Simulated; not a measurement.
# Ca7F2Hf3, a composed functional: a self-consistent calculation at fixed positions

Program: an electronic-structure code (development build), plane waves with its own PAW datasets. The cell is a known structure type with other elements put in, then strained and with its atoms displaced. It was generated, and needn't be a real material.

## Input

Lengths are in Å, energies in eV and positions fractional. Keys for the starting density, mixing and convergence are left out.

```yaml
crystal:
  lattice:
    - [4.864332, -0.011588, -0.018143]
    - [2.461445, -12.233111, -0.018598]
    - [0.018069, -0.003755, -4.837367]
  atoms:
    - { symbol: Ca, position: [0.01801, 0.995252, 0.015861] }
    - { symbol: F, position: [0.111512, 0.804271, 0.005939] }
    - { symbol: F, position: [0.90256, 0.19846, 0.990617] }
    - { symbol: Ca, position: [0.409099, 0.202484, 0.02749] }
    - { symbol: Ca, position: [0.597819, 0.806534, 0.993067] }
    - { symbol: Ca, position: [0.206428, 0.597065, 0.002321] }
    - { symbol: Ca, position: [0.81225, 0.39688, 0.986233] }
    - { symbol: Hf, position: [0.310435, 0.417378, 0.526947] }
    - { symbol: Hf, position: [0.707664, 0.591162, 0.500444] }
    - { symbol: Hf, position: [0.492129, 0.998379, 0.492462] }
    - { symbol: Ca, position: [0.10664, 0.801887, 0.509601] }
    - { symbol: Ca, position: [0.882121, 0.20441, 0.500759] }
kpoints:
  mp_grid: { grid: [4, 2, 4], shift: [0.0, 0.0, 0.5] }
magnetization:
  spin_polarized: false
scf:
  occupations: { method: fermi_dirac }
  lower_state_search: "off"
hamiltonian:
  pseudopotentials: { kind: paw }
  xc:
    exchange: { pbe: { weight: 1.0, kappa: 1.202, mu: 0.1806 } }
    correlation: pbesol
basis:
  ecutwfc: 420
```

## Result

- Free energy: -61357.1815 eV per cell, -5113.0985 eV per atom (its zero depends on the PAW datasets)
- Energy extrapolated to zero smearing: -61356.8692 eV per cell
- Valence electrons: 162
- k-points at the start of the run: 16
- Spin: not polarised

Electrons near each atom are the smooth valence density's integral over a sphere (radii in Å: Ca 1.40, F 0.96, Hf 1.40). The spheres may overlap, only waves up to 11 Å⁻¹ are summed, and the values aren't ionic charges.

| Atom | Electrons |
|---|---|
| Ca 1 | 8.60 |
| F 2 | 6.74 |
| F 3 | 6.74 |
| Ca 4 | 8.55 |
| Ca 5 | 8.58 |
| Ca 6 | 8.57 |
| Ca 7 | 8.58 |
| Hf 8 | 23.84 |
| Hf 9 | 23.82 |
| Hf 10 | 23.83 |
| Ca 11 | 8.57 |
| Ca 12 | 8.55 |

Long-wave Fourier components of the smooth valence density, as its integral over the cell times exp(-iG·r), in electrons:

| h k l | d, Å | Re | Im |
|---|---|---|---|
| 0 1 0 | 12.227 | -7.46 | 1.08 |
| 0 2 0 | 6.114 | 21.1 | 1.53 |
| 0 0 1 | 4.837 | -30.0 | 2.16 |
| 1 1 0 | 4.775 | -8.09 | -1.05 |
| 1 0 0 | 4.766 | -14.2 | -1.21 |
| 0 1 1 | 4.500 | 15.4 | -6.74 |
| 0 1 -1 | 4.496 | 13.6 | 4.15 |
| 1 2 0 | 4.186 | 1.73 | -4.94 |
| 1 -1 0 | 4.168 | 0.75 | -2.02 |
| 0 3 0 | 4.076 | 1.69 | 3.18 |
| 0 2 1 | 3.796 | -40.0 | 2.23 |
| 0 2 -1 | 3.791 | -31.7 | 1.23 |
| 1 3 0 | 3.457 | -47.3 | 3.09 |
| 1 -2 0 | 3.441 | -48.6 | -2.85 |

This state isn't known to be the ground state.
